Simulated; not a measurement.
# B2YCo2, PBE: a self-consistent calculation at fixed positions

Program: an electronic-structure code (development build), plane waves with its own PAW datasets. The cell is a known structure type with other elements put in, then strained and with its atoms displaced. It was generated, and needn't be a real material.

## Input

Lengths are in Å, energies in eV and positions fractional. Keys for the starting density, mixing and convergence are left out.

```yaml
crystal:
  lattice:
    - [-0.01015, 3.530311, 0.003714]
    - [3.5458, -0.01015, 0.017609]
    - [1.745073, 1.755281, -4.564623]
  atoms:
    - { symbol: B, position: [0.336626, 0.381712, 0.318572] }
    - { symbol: B, position: [0.653231, 0.644825, 0.734147] }
    - { symbol: "Y", position: [0.993143, 0.959881, 0.020905] }
    - { symbol: Co, position: [0.716781, 0.243091, 0.523785] }
    - { symbol: Co, position: [0.281665, 0.735954, 0.48324] }
kpoints:
  mp_grid: { grid: [6, 5, 4], shift: [0.5, 0.5, 0.5] }
magnetization:
  spin_polarized: false
scf:
  occupations: { method: fermi_dirac }
  lower_state_search: "off"
hamiltonian:
  pseudopotentials: { kind: paw }
  xc: pbe
basis:
  ecutwfc: 420
```

## Result

- Free energy: -14414.7473 eV per cell, -2882.9495 eV per atom (its zero depends on the PAW datasets)
- Energy extrapolated to zero smearing: -14414.7137 eV per cell
- Valence electrons: 51
- k-points at the start of the run: 60
- Spin: not polarised

Electrons near each atom are the smooth valence density's integral over a sphere (radii in Å: B 1.15, Y 1.40, Co 1.39). The spheres may overlap, only waves up to 11 Å⁻¹ are summed, and the values aren't ionic charges.

| Atom | Electrons |
|---|---|
| B 1 | 3.41 |
| B 2 | 2.92 |
| Y 3 | 9.01 |
| Co 4 | 17.61 |
| Co 5 | 17.72 |

Long-wave Fourier components of the smooth valence density, as its integral over the cell times exp(-iG·r), in electrons:

| h k l | d, Å | Re | Im |
|---|---|---|---|
| 0 0 1 | 4.575 | -22.9 | -0.19 |
| 0 1 0 | 3.317 | 2.94 | 1.64 |
| 1 0 0 | 3.296 | -1.29 | 0.16 |
| 0 1 1 | 3.295 | 8.18 | 1.34 |
| 1 0 1 | 3.291 | 5.73 | -0.24 |
| 1 -1 0 | 2.509 | -16.1 | 0.76 |
| 1 1 1 | 2.494 | -16.6 | -0.92 |
| 0 1 -1 | 2.324 | 2.67 | 1.28 |
| 1 0 -1 | 2.310 | 12.1 | 1.13 |
| 1 0 2 | 2.305 | 6.03 | -1.27 |
| 0 1 2 | 2.301 | -0.84 | -0.82 |
| 0 0 2 | 2.288 | 22.6 | -1.32 |
| 1 -1 1 | 2.205 | 23.6 | -2.87 |
| 1 1 0 | 2.198 | 23.1 | 2.48 |

This state isn't known to be the ground state.
